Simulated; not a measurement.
# W3AlB4, r2SCAN with spin-orbit coupling: a self-consistent calculation at fixed positions

Program: an electronic-structure code (development build), plane waves with its own PAW datasets. The cell is a known structure type with other elements put in, at an estimated volume. It was generated, and needn't be a real material.

## Input

Lengths are in Å, energies in eV and positions fractional. Keys for the starting density, mixing and convergence are left out.

```yaml
crystal:
  lattice:
    - [3.09283, 0.0, 0.0]
    - [0.0, 8.313277, 0.0]
    - [0.0, 0.0, 3.072072]
  atoms:
    - { symbol: W, position: [0.0, 0.312, 0.0] }
    - { symbol: W, position: [0.0, 0.688, 0.0] }
    - { symbol: Al, position: [0.5, 0.5, 0.5] }
    - { symbol: B, position: [0.5, 0.212, 0.5] }
    - { symbol: B, position: [0.5, 0.788, 0.5] }
    - { symbol: B, position: [0.0, 0.106, 0.5] }
    - { symbol: B, position: [0.0, 0.894, 0.5] }
    - { symbol: W, position: [0.5, 0.0, 0.0] }
kpoints:
  mp_grid: { grid: [6, 2, 6], shift: [0.5, 0.0, 0.5] }
magnetization:
  noncollinear: true
  spin_orbit: true
scf:
  occupations: { method: fermi_dirac }
hamiltonian:
  pseudopotentials: { kind: paw_fr }
  xc: r2scan
basis:
  ecutwfc: 500
```

## Result

- Free energy: -32287.1825 eV per cell, -4035.8978 eV per atom (its zero depends on the PAW datasets)
- Energy extrapolated to zero smearing: -32287.1390 eV per cell
- Valence electrons: 57
- k-points at the start of the run: 18
- Spin: spinor wavefunctions, with every site's spin moment under 0.01 μB

Electrons near each atom are the smooth valence density's integral over a sphere (radii in Å: W 1.40, Al 1.40, B 1.15). The spheres may overlap, only waves up to 11 Å⁻¹ are summed, and the values aren't ionic charges.

| Atom | Electrons |
|---|---|
| W 1 | 12.90 |
| W 2 | 12.90 |
| Al 3 | 2.77 |
| B 4 | 3.47 |
| B 5 | 3.47 |
| B 6 | 3.65 |
| B 7 | 3.65 |
| W 8 | 13.03 |

Long-wave Fourier components of the smooth valence density, as its integral over the cell times exp(-iG·r), in electrons:

| h k l | d, Å | Re | Im |
|---|---|---|---|
| 0 1 0 | 8.313 | 6.05 | 0.00 |
| 0 2 0 | 4.157 | -5.51 | 0.00 |
| 1 0 0 | 3.093 | 7.10 | 0.00 |
| 0 0 1 | 3.072 | 16.4 | 0.00 |
| 1 1 0 | 2.899 | -10.5 | 0.00 |
| 1 -1 0 | 2.899 | -10.5 | 0.00 |
| 0 1 1 | 2.882 | -0.57 | 0.00 |
| 0 1 -1 | 2.882 | -0.57 | 0.00 |
| 0 3 0 | 2.771 | 16.0 | 0.00 |
| 1 2 0 | 2.481 | -11.8 | 0.00 |
| 1 -2 0 | 2.481 | -11.8 | 0.00 |
| 0 2 1 | 2.471 | -1.27 | 0.00 |
| 0 2 -1 | 2.471 | -1.27 | 0.00 |
| 1 0 1 | 2.180 | 4.46 | 0.00 |

This state isn't known to be the ground state.
